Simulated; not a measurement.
# Si2DyOs2, a composed functional: a self-consistent calculation at fixed positions

Program: an electronic-structure code (development build), plane waves with its own PAW datasets. The cell is a known structure type with other elements put in, at an estimated volume. It was generated, and needn't be a real material.

## Input

Lengths are in Å, energies in eV and positions fractional. Keys for the starting density, mixing and convergence are left out.

```yaml
crystal:
  lattice:
    - [0.0, 4.100803, 0.0]
    - [4.100803, 0.0, 0.0]
    - [2.050402, 2.050402, -4.800926]
  atoms:
    - { symbol: Si, position: [0.375, 0.375, 0.25] }
    - { symbol: Si, position: [0.625, 0.625, 0.75] }
    - { symbol: Dy, position: [0.0, 0.0, 0.0] }
    - { symbol: Os, position: [0.75, 0.25, 0.5] }
    - { symbol: Os, position: [0.25, 0.75, 0.5] }
kpoints:
  mp_grid: { grid: [5, 5, 4], shift: [0.0, 0.0, 0.0] }
magnetization:
  spin_polarized: false
scf:
  occupations: { method: fermi_dirac }
  lower_state_search: standard
hamiltonian:
  pseudopotentials: { kind: paw }
  xc: { exchange: r2scan, correlation: pbe }
basis:
  ecutwfc: 500
```

## Result

- Free energy: -34684.7519 eV per cell, -6936.9504 eV per atom (its zero depends on the PAW datasets)
- Energy extrapolated to zero smearing: -34684.5938 eV per cell
- Valence electrons: 60
- k-points at the start of the run: 51 (the crystal's symmetry wasn't imposed)
- Spin: not polarised

Electrons near each atom are the smooth valence density's integral over a sphere (radii in Å: Si 1.40, Dy 1.40, Os 1.40). The spheres may overlap, only waves up to 11 Å⁻¹ are summed, and the values aren't ionic charges.

| Atom | Electrons |
|---|---|
| Si 1 | 4.28 |
| Si 2 | 4.28 |
| Dy 3 | 17.83 |
| Os 4 | 15.25 |
| Os 5 | 15.25 |

Long-wave Fourier components of the smooth valence density, as its integral over the cell times exp(-iG·r), in electrons:

| h k l | d, Å | Re | Im |
|---|---|---|---|
| 0 0 1 | 4.801 | -9.34 | 0.00 |
| 0 1 1 | 3.771 | 11.9 | 0.00 |
| 1 0 1 | 3.771 | 12.0 | 0.00 |
| 0 1 0 | 3.771 | 12.0 | 0.00 |
| 1 0 0 | 3.771 | 12.0 | 0.00 |
| 1 -1 0 | 2.900 | -3.36 | 0.00 |
| 1 1 1 | 2.900 | -3.36 | 0.00 |
| 0 1 2 | 2.523 | 11.8 | 0.00 |
| 1 0 2 | 2.523 | 11.8 | 0.00 |
| 0 1 -1 | 2.523 | 11.8 | 0.00 |
| 1 0 -1 | 2.523 | 11.8 | 0.00 |
| 1 1 2 | 2.482 | 25.3 | 0.00 |
| 1 -1 1 | 2.482 | 25.3 | 0.00 |
| 1 -1 -1 | 2.482 | 25.3 | 0.00 |

This state isn't known to be the ground state.
